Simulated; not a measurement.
# RbScS2, PBE: a self-consistent calculation at fixed positions

Program: an electronic-structure code (development build), plane waves with its own PAW datasets. The cell is strained, with displaced atoms. It was generated, and needn't be a real material.

## Input

Lengths are in Å, energies in eV and positions fractional. Keys for the starting density, mixing and convergence are left out.

```yaml
crystal:
  lattice:
    - [1.816345, 3.160538, 0.050147]
    - [-1.901251, 3.209559, -0.025301]
    - [0.177074, -2.095077, 7.300436]
  atoms:
    - { symbol: Rb, position: [0.023591, 0.024936, 0.003435] }
    - { symbol: Sc, position: [0.435053, 0.571406, 0.498902] }
    - { symbol: S, position: [0.272554, 0.279019, 0.704751] }
    - { symbol: S, position: [0.844124, 0.747583, 0.308412] }
kpoints:
  mp_grid: { grid: [6, 6, 3], shift: [0.5, 0.5, 0.0] }
magnetization:
  spin_polarized: false
scf:
  occupations: { method: fermi_dirac }
  lower_state_search: "off"
hamiltonian:
  pseudopotentials: { kind: paw }
  xc: pbe
basis:
  ecutwfc: 420
```

## Result

- Free energy: -7213.3173 eV per cell, -1803.3293 eV per atom (its zero depends on the PAW datasets)
- Energy extrapolated to zero smearing: -7213.3173 eV per cell
- Valence electrons: 32
- k-points at the start of the run: 54
- Spin: not polarised

Electrons near each atom are the smooth valence density's integral over a sphere (radii in Å: Rb 1.40, Sc 1.40, S 1.32). The spheres may overlap, only waves up to 11 Å⁻¹ are summed, and the values aren't ionic charges.

| Atom | Electrons |
|---|---|
| Rb 1 | 7.56 |
| Sc 2 | 9.79 |
| S 3 | 5.46 |
| S 4 | 5.54 |

Long-wave Fourier components of the smooth valence density, as its integral over the cell times exp(-iG·r), in electrons:

| h k l | d, Å | Re | Im |
|---|---|---|---|
| 0 0 1 | 7.304 | -5.52 | -0.07 |
| 0 0 2 | 3.652 | 6.72 | 0.34 |
| 0 1 0 | 3.197 | -2.11 | 2.24 |
| 1 0 0 | 3.157 | -0.33 | -3.78 |
| 1 1 -1 | 3.147 | -1.19 | -1.42 |
| 0 1 -1 | 3.139 | 4.94 | -3.28 |
| 1 1 0 | 3.065 | 5.51 | 0.91 |
| 1 0 -1 | 3.015 | 4.88 | 3.75 |
| 1 0 1 | 2.793 | 12.8 | 0.11 |
| 0 1 1 | 2.755 | 13.5 | -3.74 |
| 1 1 -2 | 2.743 | 13.1 | -2.69 |
| 0 1 -2 | 2.649 | 1.31 | 2.15 |
| 1 1 1 | 2.587 | -0.81 | -1.75 |
| 1 0 -2 | 2.523 | -0.32 | -2.92 |

This state isn't known to be the ground state.
